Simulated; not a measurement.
# Li4Cl4, r2SCAN: a self-consistent calculation at fixed positions

Program: an electronic-structure code (development build), plane waves with its own PAW datasets. The cell is strained, with displaced atoms. It was generated, and needn't be a real material.

## Input

Lengths are in Å, energies in eV and positions fractional. Keys for the starting density, mixing and convergence are left out.

```yaml
crystal:
  lattice:
    - [3.673616, 0.05645, 0.019022]
    - [0.096797, 6.236729, -0.032103]
    - [-0.022993, -0.032356, 6.038761]
  atoms:
    - { symbol: Li, position: [0.123588, 0.413991, 0.447051] }
    - { symbol: Li, position: [0.694716, 0.975092, 0.484352] }
    - { symbol: Li, position: [0.146276, 0.494974, 0.900628] }
    - { symbol: Li, position: [0.679385, 0.90805, 0.915563] }
    - { symbol: Cl, position: [0.179441, 0.213034, 0.669348] }
    - { symbol: Cl, position: [0.616545, 0.70871, 0.698377] }
    - { symbol: Cl, position: [0.249562, 0.802082, 0.217778] }
    - { symbol: Cl, position: [0.527069, 0.366742, 0.217885] }
kpoints:
  mp_grid: { grid: [5, 3, 3], shift: [0.0, 0.5, 0.5] }
magnetization:
  spin_polarized: false
scf:
  occupations: { method: fermi_dirac }
  lower_state_search: "off"
hamiltonian:
  pseudopotentials: { kind: paw }
  xc: r2scan
basis:
  ecutwfc: 500
```

## Result

- Free energy: -5168.0259 eV per cell, -646.0032 eV per atom (its zero depends on the PAW datasets)
- Energy extrapolated to zero smearing: -5168.0259 eV per cell
- Valence electrons: 40
- k-points at the start of the run: 23
- Spin: not polarised

Electrons near each atom are the smooth valence density's integral over a sphere (radii in Å: Li 1.40, Cl 1.28). The spheres may overlap, only waves up to 11 Å⁻¹ are summed, and the values aren't ionic charges.

| Atom | Electrons |
|---|---|
| Li 1 | 3.86 |
| Li 2 | 2.83 |
| Li 3 | 2.76 |
| Li 4 | 3.44 |
| Cl 5 | 6.37 |
| Cl 6 | 6.41 |
| Cl 7 | 6.27 |
| Cl 8 | 6.32 |

Long-wave Fourier components of the smooth valence density, as its integral over the cell times exp(-iG·r), in electrons:

| h k l | d, Å | Re | Im |
|---|---|---|---|
| 0 1 0 | 6.234 | -2.37 | 1.56 |
| 0 0 1 | 6.038 | -3.06 | 0.63 |
| 0 1 -1 | 4.361 | -0.82 | 1.20 |
| 0 1 1 | 4.315 | -1.29 | 4.37 |
| 1 0 0 | 3.672 | -4.79 | -4.17 |
| 1 1 0 | 3.208 | -3.73 | -0.24 |
| 1 0 1 | 3.140 | -3.87 | 2.25 |
| 1 0 -1 | 3.135 | 1.71 | -2.30 |
| 1 -1 0 | 3.122 | 3.75 | 5.48 |
| 0 2 0 | 3.117 | -4.91 | 6.72 |
| 0 0 2 | 3.019 | -6.76 | -3.25 |
| 1 1 -1 | 2.838 | -1.38 | 12.1 |
| 1 1 1 | 2.828 | 7.67 | -7.94 |
| 0 2 -1 | 2.782 | -6.03 | 3.06 |

This state isn't known to be the ground state.
